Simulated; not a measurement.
# I2Sb2Se4Mn2, a composed functional: a self-consistent calculation at fixed positions

Program: an electronic-structure code (development build), plane waves with its own PAW datasets. The cell is strained, with displaced atoms. It was generated, and needn't be a real material.

## Input

Lengths are in Å, energies in eV and positions fractional. Keys for the starting density, mixing and convergence are left out.

```yaml
crystal:
  lattice:
    - [-0.099452, 4.270838, 0.187763]
    - [6.541082, -2.299522, -0.119518]
    - [0.257206, -0.47552, -9.650566]
  atoms:
    - { symbol: I, position: [0.368353, 0.727442, 0.911275] }
    - { symbol: I, position: [0.623595, 0.267977, 0.076706] }
    - { symbol: Sb, position: [0.280774, 0.577212, 0.309786] }
    - { symbol: Sb, position: [0.706826, 0.418471, 0.681024] }
    - { symbol: Se, position: [0.073005, 0.131916, 0.745574] }
    - { symbol: Se, position: [0.932186, 0.846189, 0.268287] }
    - { symbol: Se, position: [0.385081, 0.734626, 0.546978] }
    - { symbol: Se, position: [0.643839, 0.278946, 0.448186] }
    - { symbol: Mn, position: [0.990941, 0.99765, 0.497111] }
    - { symbol: Mn, position: [0.990003, 0.991639, 0.99566] }
kpoints:
  mp_grid: { grid: [5, 3, 2], shift: [0.0, 0.5, 0.0] }
magnetization:
  spin_polarized: false
scf:
  occupations: { method: gaussian, width: 0.0196 }
  lower_state_search: "off"
hamiltonian:
  pseudopotentials: { kind: paw }
  xc: { exchange: { pbe: 0.2, rpbe: 0.8 }, correlation: pbe }
total_charge: -2
basis:
  ecutwfc: 420
```

## Result

- Free energy: -57703.6841 eV per cell, -5770.3684 eV per atom (its zero depends on the PAW datasets)
- Energy extrapolated to zero smearing: -57703.6834 eV per cell
- Valence electrons: 160
- k-points at the start of the run: 16
- Spin: not polarised

Electrons near each atom are the smooth valence density's integral over a sphere (radii in Å: I 1.40, Sb 1.40, Se 1.40, Mn 1.40). The spheres may overlap, only waves up to 11 Å⁻¹ are summed, and the values aren't ionic charges.

| Atom | Electrons |
|---|---|
| I 1 | 15.17 |
| I 2 | 15.17 |
| Sb 3 | 13.09 |
| Sb 4 | 13.09 |
| Se 5 | 15.03 |
| Se 6 | 15.09 |
| Se 7 | 15.09 |
| Se 8 | 15.12 |
| Mn 9 | 14.30 |
| Mn 10 | 14.23 |

Long-wave Fourier components of the smooth valence density, as its integral over the cell times exp(-iG·r), in electrons:

| h k l | d, Å | Re | Im |
|---|---|---|---|
| 0 0 1 | 9.620 | -14.6 | 0.53 |
| 0 1 0 | 6.483 | 14.8 | 1.97 |
| 0 1 1 | 5.446 | 18.0 | 1.18 |
| 0 1 -1 | 5.309 | -2.27 | -3.13 |
| 0 0 2 | 4.810 | 18.4 | 4.28 |
| 1 -1 0 | 4.097 | 9.80 | -0.84 |
| 1 0 0 | 3.987 | 7.37 | 2.04 |
| 0 1 2 | 3.914 | 0.22 | 0.50 |
| 1 -1 -1 | 3.909 | 9.80 | -2.05 |
| 0 1 -2 | 3.813 | 33.1 | -3.02 |
| 1 0 -1 | 3.789 | -4.14 | -1.05 |
| 1 -1 1 | 3.644 | -5.17 | 1.04 |
| 1 0 1 | 3.586 | 7.84 | -3.41 |
| 1 -1 -2 | 3.281 | 2.44 | 0.21 |

This state isn't known to be the ground state.
